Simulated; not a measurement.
# Cu9, a composed functional: a self-consistent calculation at fixed positions

Program: an electronic-structure code (development build), plane waves with its own PAW datasets. The system is an isolated atom, molecule or cluster in a periodic box.

## Input

Lengths are in Å, energies in eV and positions fractional. Keys for the starting density, mixing and convergence are left out.

```yaml
crystal:
  lattice:
    - [14.092697, 0.0, 0.0]
    - [0.0, 15.046187, 0.0]
    - [0.0, 0.0, 14.875269]
  atoms:
    - { symbol: Cu, position: [0.614545616, 0.382681709, 0.506264354] }
    - { symbol: Cu, position: [0.47289876, 0.361027826, 0.437261784] }
    - { symbol: Cu, position: [0.581899554, 0.460004045, 0.366614068] }
    - { symbol: Cu, position: [0.502027305, 0.501634228, 0.495630169] }
    - { symbol: Cu, position: [0.414359703, 0.485858634, 0.365176056] }
    - { symbol: Cu, position: [0.414649011, 0.543029125, 0.634823944] }
    - { symbol: Cu, position: [0.596768437, 0.517118433, 0.628077791] }
    - { symbol: Cu, position: [0.536744014, 0.638972174, 0.568559055] }
    - { symbol: Cu, position: [0.385454384, 0.616605103, 0.492250707] }
kpoints:
  mp_grid: { grid: [1, 1, 1], shift: [0.0, 0.0, 0.0] }
magnetization:
  spin_polarized: false
scf:
  occupations: { method: fermi_dirac }
  lower_state_search: "off"
hamiltonian:
  pseudopotentials: { kind: paw }
  xc: { exchange: b88, correlation: pbe }
basis:
  ecutwfc: 420
```

## Result

- Free energy: -59691.1987 eV per cell, -6632.3554 eV per atom (its zero depends on the PAW datasets)
- Energy extrapolated to zero smearing: -59691.0883 eV per cell
- Valence electrons: 171
- k-points at the start of the run: 1
- Spin: not polarised

Electrons near each atom are the smooth valence density's integral over a sphere (radii in Å: Cu 1.40). The spheres may overlap, only waves up to 11 Å⁻¹ are summed, and the values aren't ionic charges.

| Atom | Electrons |
|---|---|
| Cu 1 | 18.35 |
| Cu 2 | 18.47 |
| Cu 3 | 18.37 |
| Cu 4 | 18.84 |
| Cu 5 | 18.35 |
| Cu 6 | 18.26 |
| Cu 7 | 18.35 |
| Cu 8 | 18.44 |
| Cu 9 | 18.27 |

Long-wave Fourier components of the smooth valence density, as its integral over the cell times exp(-iG·r), in electrons:

| h k l | d, Å | Re | Im |
|---|---|---|---|
| 0 1 0 | 15.046 | -144 | 0.83 |
| 0 0 1 | 14.875 | -141 | -0.48 |
| 1 0 0 | 14.093 | -147 | 2.10 |
| 0 1 1 | 10.578 | 96.7 | 0.35 |
| 0 1 -1 | 10.578 | 137 | -1.15 |
| 1 1 0 | 10.286 | 138 | -2.11 |
| 1 -1 0 | 10.286 | 111 | -1.25 |
| 1 0 1 | 10.230 | 117 | -0.94 |
| 1 0 -1 | 10.230 | 127 | -3.22 |
| 1 1 1 | 8.460 | -91.3 | -0.03 |
| 1 1 -1 | 8.460 | -136 | 3.62 |
| 1 -1 1 | 8.460 | -103 | 0.72 |
| 1 -1 -1 | 8.460 | -73.5 | 2.46 |
| 0 2 0 | 7.523 | 82.3 | -1.65 |

This state isn't known to be the ground state.
